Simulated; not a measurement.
# Ir2Si6La2, PBE: a self-consistent calculation at fixed positions

Program: an electronic-structure code (development build), plane waves with its own PAW datasets. The cell is disordered. It was generated, and needn't be a real material.

## Input

Lengths are in Å, energies in eV and positions fractional. Keys for the starting density, mixing and convergence are left out.

```yaml
crystal:
  lattice:
    - [5.479234, 0.01794, -1.044878]
    - [-1.046569, 5.792868, 0.46849]
    - [0.974276, 0.26649, 5.671258]
  atoms:
    - { symbol: Ir, position: [0.202423, 0.765241, 0.559425] }
    - { symbol: Ir, position: [0.768336, 0.453369, 0.366088] }
    - { symbol: Si, position: [0.453797, 0.67886, 0.965817] }
    - { symbol: Si, position: [0.952069, 0.839213, 0.204709] }
    - { symbol: Si, position: [0.761211, 0.027485, 0.458496] }
    - { symbol: Si, position: [0.277845, 0.387701, 0.744881] }
    - { symbol: Si, position: [0.901685, 0.887158, 0.809899] }
    - { symbol: Si, position: [0.307432, 0.015903, 0.883814] }
    - { symbol: La, position: [0.769777, 0.324329, 0.87621] }
    - { symbol: La, position: [0.235907, 0.280673, 0.267748] }
kpoints:
  mp_grid: { grid: [4, 3, 3], shift: [0.0, 0.0, 0.0] }
magnetization:
  spin_polarized: false
scf:
  occupations: { method: fermi_dirac }
  lower_state_search: "off"
hamiltonian:
  pseudopotentials: { kind: paw }
  xc: pbe
basis:
  ecutwfc: 420
```

## Result

- Free energy: -40185.5455 eV per cell, -4018.5545 eV per atom (its zero depends on the PAW datasets)
- Energy extrapolated to zero smearing: -40185.4477 eV per cell
- Valence electrons: 80
- k-points at the start of the run: 19
- Spin: not polarised

Electrons near each atom are the smooth valence density's integral over a sphere (radii in Å: Ir 1.40, Si 1.40, La 1.40). The spheres may overlap, only waves up to 11 Å⁻¹ are summed, and the values aren't ionic charges.

| Atom | Electrons |
|---|---|
| Ir 1 | 16.00 |
| Ir 2 | 16.01 |
| Si 3 | 3.48 |
| Si 4 | 3.80 |
| Si 5 | 3.47 |
| Si 6 | 3.78 |
| Si 7 | 3.84 |
| Si 8 | 3.87 |
| La 9 | 8.45 |
| La 10 | 8.45 |

Long-wave Fourier components of the smooth valence density, as its integral over the cell times exp(-iG·r), in electrons:

| h k l | d, Å | Re | Im |
|---|---|---|---|
| 0 1 0 | 5.778 | -11.9 | -0.75 |
| 0 0 1 | 5.735 | -14.5 | -3.39 |
| 1 0 0 | 5.481 | 8.48 | -0.44 |
| 1 -1 0 | 4.404 | -12.0 | -15.5 |
| 0 1 1 | 4.271 | -3.44 | -1.38 |
| 1 0 -1 | 3.964 | -12.0 | 5.78 |
| 1 0 1 | 3.961 | 1.50 | 3.26 |
| 0 1 -1 | 3.896 | 12.5 | -17.3 |
| 1 1 0 | 3.653 | 13.5 | -8.08 |
| 1 -1 -1 | 3.618 | 14.5 | 15.9 |
| 1 -1 1 | 3.380 | 5.34 | 1.07 |
| 1 1 1 | 3.165 | -13.6 | 9.30 |
| 1 1 -1 | 3.004 | -1.16 | -6.50 |
| 0 2 0 | 2.889 | -5.96 | 13.2 |

This state isn't known to be the ground state.
